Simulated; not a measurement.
# Ho2Si4Au4, a composed functional: a self-consistent calculation at fixed positions

Program: an electronic-structure code (development build), plane waves with its own PAW datasets. The cell is a known structure type with other elements put in, at an estimated volume. It was generated, and needn't be a real material.

## Input

Lengths are in Å, energies in eV and positions fractional. Keys for the starting density, mixing and convergence are left out.

```yaml
crystal:
  lattice:
    - [2.099234, 6.297703, -4.971229]
    - [4.198469, 0.0, 0.0]
    - [-2.099234, 2.099235, 4.971229]
  atoms:
    - { symbol: Ho, position: [0.0, 0.0, 0.0], spin: 4.0 }
    - { symbol: Ho, position: [0.5, 0.0, 0.5], spin: 4.0 }
    - { symbol: Si, position: [0.305, 0.39, 0.085] }
    - { symbol: Si, position: [0.805, 0.39, 0.585] }
    - { symbol: Si, position: [0.195, 0.61, 0.415] }
    - { symbol: Si, position: [0.695, 0.61, 0.915] }
    - { symbol: Au, position: [0.125, 0.25, 0.625] }
    - { symbol: Au, position: [0.625, 0.25, 0.125] }
    - { symbol: Au, position: [0.375, 0.75, 0.875] }
    - { symbol: Au, position: [0.875, 0.75, 0.375] }
kpoints:
  mp_grid: { grid: [3, 5, 4], shift: [0.5, 0.5, 0.5] }
magnetization:
  spin_polarized: true
scf:
  occupations: { method: fermi_dirac, width: 0.0102 }
hamiltonian:
  pseudopotentials: { kind: paw }
  xc:
    exchange: { pbe: { weight: 1.0, kappa: 0.99, mu: 0.2148 } }
    correlation: { pbe: { weight: 1.0, beta: 0.058 } }
basis:
  ecutwfc: 420
```

## Result

- Free energy: -77809.8722 eV per cell, -7780.9872 eV per atom (its zero depends on the PAW datasets)
- Energy extrapolated to zero smearing: -77809.8693 eV per cell
- Valence electrons: 134
- k-points at the start of the run: 30 (the crystal's symmetry wasn't imposed)
- Spin: collinear
- Total spin moment of the cell: about 7.2 μB

Electrons near each atom are the smooth valence density's integral over a sphere (radii in Å: Ho 1.40, Si 1.40, Au 1.40). The spheres may overlap, only waves up to 11 Å⁻¹ are summed, and the values aren't ionic charges. The spin moments are the program's own, from other spheres that don't overlap.

| Atom | Electrons | Spin moment, μB |
|---|---|---|
| Ho 1 | 18.89 | 3.54 |
| Ho 2 | 18.89 | 3.54 |
| Si 3 | 3.81 | 0.00 |
| Si 4 | 3.81 | 0.00 |
| Si 5 | 3.81 | 0.00 |
| Si 6 | 3.81 | 0.00 |
| Au 7 | 18.13 | 0.00 |
| Au 8 | 18.13 | 0.00 |
| Au 9 | 18.13 | 0.00 |
| Au 10 | 18.13 | 0.00 |

Long-wave Fourier components of the smooth valence density, as its integral over the cell times exp(-iG·r), in electrons:

| h k l | d, Å | Re | Im |
|---|---|---|---|
| 1 0 -1 | 4.971 | -26.1 | 0.00 |
| 0 1 0 | 3.868 | 25.5 | 0.00 |
| 1 0 1 | 3.868 | 25.5 | 0.00 |
| 1 1 -1 | 3.868 | 25.5 | 0.00 |
| 2 0 0 | 3.868 | 25.5 | 0.00 |
| 1 -1 1 | 2.969 | -15.4 | 0.00 |
| 2 1 0 | 2.969 | -15.4 | 0.00 |
| 0 0 2 | 2.601 | 25.3 | 0.00 |
| 1 -1 -1 | 2.601 | 25.4 | 0.00 |
| 2 1 -2 | 2.601 | 25.4 | 0.00 |
| 3 0 -1 | 2.601 | 25.4 | 0.00 |
| 1 1 1 | 2.549 | 64.0 | 0.00 |
| 0 1 -2 | 2.549 | 64.0 | 0.00 |
| 2 -1 0 | 2.549 | 64.0 | 0.00 |

This state isn't known to be the ground state. An open f shell has many self-consistent states, and a run often ends in a higher one.
